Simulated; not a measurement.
# AgF3Sc, a composed functional: a self-consistent calculation at fixed positions

Program: an electronic-structure code (development build), plane waves with its own PAW datasets. The cell is a known structure type with other elements put in, then strained and with its atoms displaced. It was generated, and needn't be a real material.

## Input

Lengths are in Å, energies in eV and positions fractional. Keys for the starting density, mixing and convergence are left out.

```yaml
crystal:
  lattice:
    - [3.855365, 0.012089, 0.011809]
    - [0.012089, 4.017456, 0.033505]
    - [0.011809, 0.033505, 3.882686]
  atoms:
    - { symbol: Ag, position: [0.998175, 0.993459, 0.996191] }
    - { symbol: F, position: [0.496634, 0.496041, 0.992857] }
    - { symbol: F, position: [0.993091, 0.510958, 0.511913] }
    - { symbol: F, position: [0.50481, 0.998496, 0.497243] }
    - { symbol: Sc, position: [0.498455, 0.496969, 0.504258] }
kpoints:
  mp_grid: { grid: [5, 5, 5], shift: [0.5, 0.5, 0.5] }
magnetization:
  spin_polarized: false
scf:
  occupations: { method: fermi_dirac }
  lower_state_search: "off"
hamiltonian:
  pseudopotentials: { kind: paw }
  xc:
    exchange: { pbe: { weight: 1.0, kappa: 1.204, mu: 0.1534 } }
    correlation: pbe
basis:
  ecutwfc: 420
```

## Result

- Free energy: -12070.8463 eV per cell, -2414.1693 eV per atom (its zero depends on the PAW datasets)
- Energy extrapolated to zero smearing: -12070.8169 eV per cell
- Valence electrons: 51
- k-points at the start of the run: 63
- Spin: not polarised

Electrons near each atom are the smooth valence density's integral over a sphere (radii in Å: Ag 1.40, F 0.96, Sc 1.40). The spheres may overlap, only waves up to 11 Å⁻¹ are summed, and the values aren't ionic charges.

| Atom | Electrons |
|---|---|
| Ag 1 | 17.95 |
| F 2 | 6.79 |
| F 3 | 6.80 |
| F 4 | 6.75 |
| Sc 5 | 10.67 |

Long-wave Fourier components of the smooth valence density, as its integral over the cell times exp(-iG·r), in electrons:

| h k l | d, Å | Re | Im |
|---|---|---|---|
| 0 1 0 | 4.017 | 1.27 | 0.79 |
| 0 0 1 | 3.882 | 1.24 | 1.17 |
| 1 0 0 | 3.855 | 1.22 | 0.41 |
| 0 1 1 | 2.816 | 12.7 | -0.53 |
| 1 1 0 | 2.790 | 12.6 | 1.27 |
| 1 -1 0 | 2.773 | 12.6 | -0.81 |
| 0 1 -1 | 2.768 | 12.6 | 0.66 |
| 1 0 1 | 2.744 | 12.5 | 0.06 |
| 1 0 -1 | 2.727 | 12.4 | -0.66 |
| 1 1 1 | 2.283 | 18.6 | 0.70 |
| 1 -1 -1 | 2.264 | 18.5 | -0.25 |
| 1 -1 1 | 2.249 | 18.4 | 0.38 |
| 1 1 -1 | 2.248 | 18.4 | 0.07 |
| 0 2 0 | 2.009 | 24.7 | 0.58 |

This state isn't known to be the ground state.
